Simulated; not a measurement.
# CoMn, PBE: a self-consistent calculation at fixed positions

Program: an electronic-structure code (development build), plane waves with its own PAW datasets. The cell is a known structure type with other elements put in, at an estimated volume. It was generated, and needn't be a real material.

## Input

Lengths are in Å, energies in eV and positions fractional. Keys for the starting density, mixing and convergence are left out.

```yaml
crystal:
  lattice:
    - [2.66005398, 0.0, 0.0]
    - [-1.33002699, 2.30367432, 0.0]
    - [0.0, 0.0, 4.30928745]
  atoms:
    - { symbol: Co, position: [0.333333333, 0.666666667, 0.25], spin: 2.02, spin_axis: [0.0, 0.0, 1.0] }
    - { symbol: Mn, position: [0.666666667, 0.333333333, 0.75], spin: 3.03, spin_axis: [0.86603, 0.0, -0.5] }
kpoints:
  mp_grid: { grid: [8, 8, 4], shift: [0.0, 0.0, 0.0] }
magnetization:
  noncollinear: true
  spin_orbit: false
scf:
  occupations: { method: fermi_dirac }
hamiltonian:
  pseudopotentials: { kind: paw }
  xc: pbe
basis:
  ecutwfc: 420
```

## Result

The moments were held by a constraint that the input above leaves out: spin_locking {"lock_directions": true}.

- Free energy: -9024.2805 eV per cell, -4512.1402 eV per atom (its zero depends on the PAW datasets)
- Energy extrapolated to zero smearing: -9024.2172 eV per cell
- Valence electrons: 32
- k-points at the start of the run: 30
- Spin: spinor wavefunctions
- Total spin moment of the cell: about (1.6, 0.0, 0.5) μB

Electrons near each atom are the smooth valence density's integral over a sphere (radii in Å: Co 1.39, Mn 1.40). The spheres may overlap, only waves up to 11 Å⁻¹ are summed, and the values aren't ionic charges. The spin moments are the program's own, under a smooth weight round each atom that overlaps its neighbours', so an atom can show some of a neighbour's spin and they needn't add up to the total.

| Atom | Electrons | Spin moment (x, y, z), μB |
|---|---|---|
| Co 1 | 16.57 | 0.02, 0.00, 1.39 |
| Mn 2 | 14.53 | 1.52, 0.00, -0.88 |

Long-wave Fourier components of the smooth valence density, as its integral over the cell times exp(-iG·r), in electrons:

| h k l | d, Å | Re | Im |
|---|---|---|---|
| 0 0 1 | 4.309 | 0.00 | -2.14 |
| 0 1 0 | 2.304 | -9.56 | 1.86 |
| 1 0 0 | 2.304 | -9.56 | -1.86 |
| 1 -1 0 | 2.304 | -9.56 | 1.86 |
| 0 0 2 | 2.155 | -18.1 | 0.00 |
| 0 1 1 | 2.032 | 14.9 | 1.04 |
| 0 1 -1 | 2.032 | -14.9 | -1.04 |
| 1 0 1 | 2.032 | -14.9 | 1.04 |
| 1 0 -1 | 2.032 | 14.9 | -1.04 |
| 1 -1 1 | 2.032 | 14.9 | 1.04 |
| 1 -1 -1 | 2.032 | -14.9 | -1.04 |
| 0 1 2 | 1.574 | 6.56 | -1.65 |
| 0 1 -2 | 1.574 | 6.56 | -1.65 |
| 1 0 2 | 1.574 | 6.56 | 1.65 |
